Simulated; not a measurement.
# KAg2PS4, PBE: a self-consistent calculation at fixed positions

Program: an electronic-structure code (development build), plane waves with its own PAW datasets. The cell matches entry 1509658 of the Crystallography Open Database, at 1.011 times its volume per atom.

## Input

Lengths are in Å, energies in eV and positions fractional. Keys for the starting density, mixing and convergence are left out.

```yaml
crystal:
  lattice:
    - [-3.335361, 3.335361, 4.099166]
    - [3.335361, -3.335361, 4.099166]
    - [3.335361, 3.335361, -4.099166]
  atoms:
    - { symbol: K, position: [0.5, 0.5, 0.0] }
    - { symbol: Ag, position: [0.75, 0.25, 0.5] }
    - { symbol: Ag, position: [0.25, 0.75, 0.5] }
    - { symbol: P, position: [0.0, 0.0, 0.0] }
    - { symbol: S, position: [0.32111, 0.32111, 0.36262] }
    - { symbol: S, position: [0.67889, 0.04151, 0.0] }
    - { symbol: S, position: [0.95849, 0.95849, 0.63738] }
    - { symbol: S, position: [0.04151, 0.67889, 0.0] }
kpoints:
  mp_grid: { grid: [4, 4, 4], shift: [0.0, 0.0, 0.0] }
magnetization:
  spin_polarized: false
scf:
  occupations: { method: fermi_dirac }
  lower_state_search: "off"
hamiltonian:
  pseudopotentials: { kind: paw }
  xc: pbe
basis:
  ecutwfc: 420
```

## Result

- Free energy: -21086.6767 eV per cell, -2635.8346 eV per atom (its zero depends on the PAW datasets)
- Energy extrapolated to zero smearing: -21086.6765 eV per cell
- Valence electrons: 76
- k-points at the start of the run: 13
- Spin: not polarised

Electrons near each atom are the smooth valence density's integral over a sphere (radii in Å: K 1.40, Ag 1.40, P 1.39, S 1.32). The spheres may overlap, only waves up to 11 Å⁻¹ are summed, and the values aren't ionic charges.

| Atom | Electrons |
|---|---|
| K 1 | 7.83 |
| Ag 2 | 17.98 |
| Ag 3 | 17.98 |
| P 4 | 5.50 |
| S 5 | 5.47 |
| S 6 | 5.47 |
| S 7 | 5.47 |
| S 8 | 5.47 |

Long-wave Fourier components of the smooth valence density, as its integral over the cell times exp(-iG·r), in electrons:

| h k l | d, Å | Re | Im |
|---|---|---|---|
| 0 1 -1 | 5.174 | 1.19 | 0.00 |
| 1 0 0 | 5.174 | 1.19 | 0.00 |
| 0 1 0 | 5.174 | 1.19 | 0.00 |
| 1 0 -1 | 5.174 | 1.19 | 0.00 |
| 0 0 1 | 4.717 | -18.8 | 0.00 |
| 1 -1 0 | 4.717 | -18.8 | 0.00 |
| 1 1 -1 | 4.099 | -23.9 | 0.00 |
| 1 -1 1 | 3.335 | 26.6 | 0.00 |
| 1 -1 -1 | 3.335 | 26.6 | 0.00 |
| 0 2 -1 | 3.094 | 32.3 | -8.94 |
| 1 1 0 | 3.094 | 32.3 | 8.94 |
| 1 1 -2 | 3.094 | 32.3 | 8.94 |
| 2 0 -1 | 3.094 | 32.3 | -8.94 |
| 0 1 1 | 2.803 | -4.97 | 5.05 |

This state isn't known to be the ground state.
